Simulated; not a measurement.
# Cs2P2Ag2Br2, a composed functional: a self-consistent calculation at fixed positions

Program: an electronic-structure code (development build), plane waves with its own PAW datasets. The cell is a known structure type with other elements put in, then strained and with its atoms displaced. It was generated, and needn't be a real material.

## Input

Lengths are in Å, energies in eV and positions fractional. Keys for the starting density, mixing and convergence are left out.

```yaml
crystal:
  lattice:
    - [4.424331, -0.097349, 0.011726]
    - [2.369956, -7.31644, -0.050818]
    - [-0.01854, -0.055289, -7.095562]
  atoms:
    - { symbol: Cs, position: [0.418901, 0.196038, 0.257718] }
    - { symbol: Cs, position: [0.599881, 0.763238, 0.746128] }
    - { symbol: P, position: [0.319431, 0.40184, 0.750155] }
    - { symbol: P, position: [0.667259, 0.60698, 0.250572] }
    - { symbol: Ag, position: [0.917819, 0.233373, 0.73417] }
    - { symbol: Ag, position: [0.115004, 0.757684, 0.240231] }
    - { symbol: Br, position: [0.968292, 0.004056, 0.508323] }
    - { symbol: Br, position: [0.973778, 0.999885, 0.016457] }
kpoints:
  mp_grid: { grid: [3, 2, 2], shift: [0, 0, 0] }
magnetization:
  spin_polarized: false
scf:
  occupations: { method: fermi_dirac }
hamiltonian:
  pseudopotentials: { kind: paw }
  xc: { exchange: pbe, correlation: pbe, exx: { coeff: 0.44 } }
basis:
  ecutwfc: 420
```

## Result

The hybrid ran on the mesh above. Its free energy and density were then corrected to a 4×3×3 mesh, by adding the change that a PBE run showed between the two meshes.

- Free energy: -33630.5136 eV per cell, -4203.8142 eV per atom (its zero depends on the PAW datasets)
- Valence electrons: 80
- k-points at the start of the run: 8
- Spin: not polarised

Electrons near each atom are the smooth valence density's integral over a sphere (radii in Å: Cs 1.40, P 1.39, Ag 1.40, Br 1.40). The spheres may overlap, only waves up to 11 Å⁻¹ are summed, and the values aren't ionic charges.

| Atom | Electrons |
|---|---|
| Cs 1 | 6.77 |
| Cs 2 | 6.74 |
| P 3 | 4.09 |
| P 4 | 4.17 |
| Ag 5 | 18.25 |
| Ag 6 | 18.29 |
| Br 7 | 6.38 |
| Br 8 | 6.34 |

Long-wave Fourier components of the smooth valence density, as its integral over the cell times exp(-iG·r), in electrons:

| h k l | d, Å | Re | Im |
|---|---|---|---|
| 0 1 0 | 7.262 | 11.0 | 0.49 |
| 0 0 1 | 7.095 | -1.23 | -0.32 |
| 0 1 1 | 5.115 | 24.8 | 1.85 |
| 0 1 -1 | 5.035 | -25.3 | 3.73 |
| 1 1 0 | 4.282 | 20.5 | -0.56 |
| 1 0 0 | 4.179 | 22.4 | -0.52 |
| 1 1 -1 | 3.668 | -22.8 | 3.20 |
| 1 1 1 | 3.664 | 22.9 | 0.18 |
| 0 2 0 | 3.631 | -26.2 | -3.82 |
| 1 0 -1 | 3.616 | 16.1 | -3.23 |
| 1 0 1 | 3.585 | -16.7 | 0.59 |
| 0 0 2 | 3.547 | -33.2 | -5.47 |
| 1 2 0 | 3.338 | -5.83 | 2.89 |
| 0 2 1 | 3.253 | -1.79 | 0.23 |

This state isn't known to be the ground state.
